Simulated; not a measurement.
# O6Sr2CuMo, r2SCAN: a self-consistent calculation at fixed positions

Program: an electronic-structure code (development build), plane waves with its own PAW datasets. The cell is a crystal's, with a point defect. It was generated, and needn't be a real material. It carries a charge of -1 e.

## Input

Lengths are in Å, energies in eV and positions fractional. Keys for the starting density, mixing and convergence are left out.

```yaml
crystal:
  lattice:
    - [0.054633, 5.410238, -0.009407]
    - [5.52988, 0.054633, 0.038766]
    - [2.762208, 2.739727, -4.310794]
  atoms:
    - { symbol: O, position: [0.219967, 0.263177, 0.514144] }
    - { symbol: O, position: [0.77087, 0.760656, 0.449504] }
    - { symbol: Sr, position: [0.803093, 0.260384, 0.486072] }
    - { symbol: Sr, position: [0.245393, 0.742302, 0.501648] }
    - { symbol: O, position: [0.326603, 0.202807, 0.990645] }
    - { symbol: O, position: [0.218291, 0.729756, 0.0035] }
    - { symbol: O, position: [0.698618, 0.789261, 0.983064] }
    - { symbol: O, position: [0.77951, 0.310916, 0.009444] }
    - { symbol: Cu, position: [0.475614, 0.480651, 0.028626] }
    - { symbol: Mo, position: [0.978191, 0.982928, 0.025494] }
kpoints:
  mp_grid: { grid: [4, 4, 4], shift: [0.5, 0.0, 0.0] }
magnetization:
  spin_polarized: false
scf:
  occupations: { method: gaussian, width: 0.0726 }
  lower_state_search: "off"
hamiltonian:
  pseudopotentials: { kind: paw }
  xc: r2scan
total_charge: -1
basis:
  ecutwfc: 500
```

## Result

- Free energy: -22116.0734 eV per cell, -2211.6073 eV per atom (its zero depends on the PAW datasets)
- Energy extrapolated to zero smearing: -22116.0734 eV per cell
- Valence electrons: 90
- k-points at the start of the run: 32
- Spin: not polarised

Electrons near each atom are the smooth valence density's integral over a sphere (radii in Å: O 0.95, Sr 1.40, Cu 1.40, Mo 1.40). The spheres may overlap, only waves up to 11 Å⁻¹ are summed, and the values aren't ionic charges.

| Atom | Electrons |
|---|---|
| O 1 | 5.72 |
| O 2 | 5.79 |
| Sr 3 | 8.13 |
| Sr 4 | 8.04 |
| O 5 | 5.71 |
| O 6 | 5.78 |
| O 7 | 5.71 |
| O 8 | 5.73 |
| Cu 9 | 19.52 |
| Mo 10 | 13.30 |

Long-wave Fourier components of the smooth valence density, as the integral over the cell of the density times exp(-iG·r), in electrons:

| h k l | d, Å | Re | Im |
|---|---|---|---|
| 0 1 0 | 4.688 | -6.92 | -0.67 |
| 0 1 1 | 4.629 | -4.15 | 1.37 |
| 1 0 1 | 4.594 | -9.91 | 0.46 |
| 1 0 0 | 4.579 | -4.27 | -1.17 |
| 0 0 1 | 4.325 | 24.0 | -5.74 |
| 1 1 1 | 3.906 | 22.6 | 2.68 |
| 1 -1 0 | 3.828 | 21.4 | 1.32 |
| 1 1 0 | 2.909 | 19.6 | 4.19 |
| 1 1 2 | 2.888 | 20.6 | -6.59 |
| 1 -1 1 | 2.884 | 19.3 | -6.88 |
| 1 -1 -1 | 2.849 | 19.3 | -0.01 |
| 0 2 1 | 2.764 | 23.2 | 2.33 |
| 2 0 1 | 2.705 | 22.7 | 2.62 |
| 0 1 -1 | 2.571 | -6.97 | -1.92 |

This state isn't known to be the ground state.
